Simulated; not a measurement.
# PtF6ZnAsBO4, a composed functional: a self-consistent calculation at fixed positions

Program: an electronic-structure code (development build), plane waves with its own PAW datasets. The cell is a stack of two films. It was generated, and needn't be a real material.

## Input

Lengths are in Å, energies in eV and positions fractional. Keys for the starting density, mixing and convergence are left out.

```yaml
crystal:
  lattice:
    - [4.85807, 0.213784, -0.08733]
    - [2.524105, 4.357406, -0.017552]
    - [-0.160194, 0.052636, 8.905525]
  atoms:
    - { symbol: Pt, position: [0.710668, 0.813435, 0.49769] }
    - { symbol: F, position: [0.027442, 0.547927, 0.348315] }
    - { symbol: F, position: [0.635936, 0.150902, 0.357108] }
    - { symbol: F, position: [0.448032, 0.767356, 0.342297] }
    - { symbol: F, position: [0.698797, 0.448899, 0.074355] }
    - { symbol: F, position: [0.056257, 0.864312, 0.071627] }
    - { symbol: F, position: [0.263495, 0.219647, 0.075633] }
    - { symbol: Zn, position: [0.370406, 0.477646, 0.21703] }
    - { symbol: As, position: [0.10013, 0.623062, 0.689997] }
    - { symbol: B, position: [0.762387, 0.293761, 0.780608] }
    - { symbol: O, position: [0.019585, 0.938984, 0.809212] }
    - { symbol: O, position: [0.479328, 0.270778, 0.733264] }
    - { symbol: O, position: [0.827899, 0.500469, 0.666996] }
    - { symbol: O, position: [0.736797, 0.469364, 0.921824] }
kpoints:
  mp_grid: { grid: [5, 4, 2], shift: [0.5, 0.5, 0.5] }
magnetization:
  spin_polarized: false
scf:
  occupations: { method: fermi_dirac, width: 0.0216 }
  lower_state_search: "off"
hamiltonian:
  pseudopotentials: { kind: paw }
  xc: { exchange: { pbe: 0.18, slater: 0.82 }, correlation: lda }
basis:
  ecutwfc: 420
```

## Result

- Free energy: -27532.6335 eV per cell, -1966.6167 eV per atom (its zero depends on the PAW datasets)
- Energy extrapolated to zero smearing: -27532.6222 eV per cell
- Valence electrons: 114
- k-points at the start of the run: 20
- Spin: not polarised

Electrons near each atom are the smooth valence density's integral over a sphere (radii in Å: Pt 1.40, F 0.96, Zn 1.40, As 1.40, B 1.15, O 0.95). The spheres may overlap, only waves up to 11 Å⁻¹ are summed, and the values aren't ionic charges.

| Atom | Electrons |
|---|---|
| Pt 1 | 17.33 |
| F 2 | 6.69 |
| F 3 | 6.71 |
| F 4 | 6.71 |
| F 5 | 6.72 |
| F 6 | 6.51 |
| F 7 | 6.53 |
| Zn 8 | 11.72 |
| As 9 | 15.57 |
| B 10 | 4.19 |
| O 11 | 5.72 |
| O 12 | 5.77 |
| O 13 | 5.83 |
| O 14 | 5.75 |

Long-wave Fourier components of the smooth valence density, as its integral over the cell times exp(-iG·r), in electrons:

| h k l | d, Å | Re | Im |
|---|---|---|---|
| 0 0 1 | 8.901 | -8.82 | -2.67 |
| 0 0 2 | 4.450 | -8.79 | -6.08 |
| 1 1 0 | 4.337 | -4.19 | 18.4 |
| 0 1 0 | 4.242 | -20.9 | 13.3 |
| 1 0 0 | 4.094 | 1.36 | 7.98 |
| 1 1 -1 | 3.938 | 24.8 | -9.69 |
| 1 1 1 | 3.860 | 21.1 | -12.1 |
| 0 1 1 | 3.850 | -5.79 | -19.1 |
| 0 1 -1 | 3.809 | -1.10 | -18.7 |
| 1 0 -1 | 3.774 | 11.1 | -30.4 |
| 1 0 1 | 3.668 | -2.55 | 5.23 |
| 1 1 -2 | 3.146 | -20.0 | -19.1 |
| 0 1 2 | 3.092 | 13.8 | 17.1 |
| 1 0 -2 | 3.071 | 10.1 | 26.5 |

This state isn't known to be the ground state.
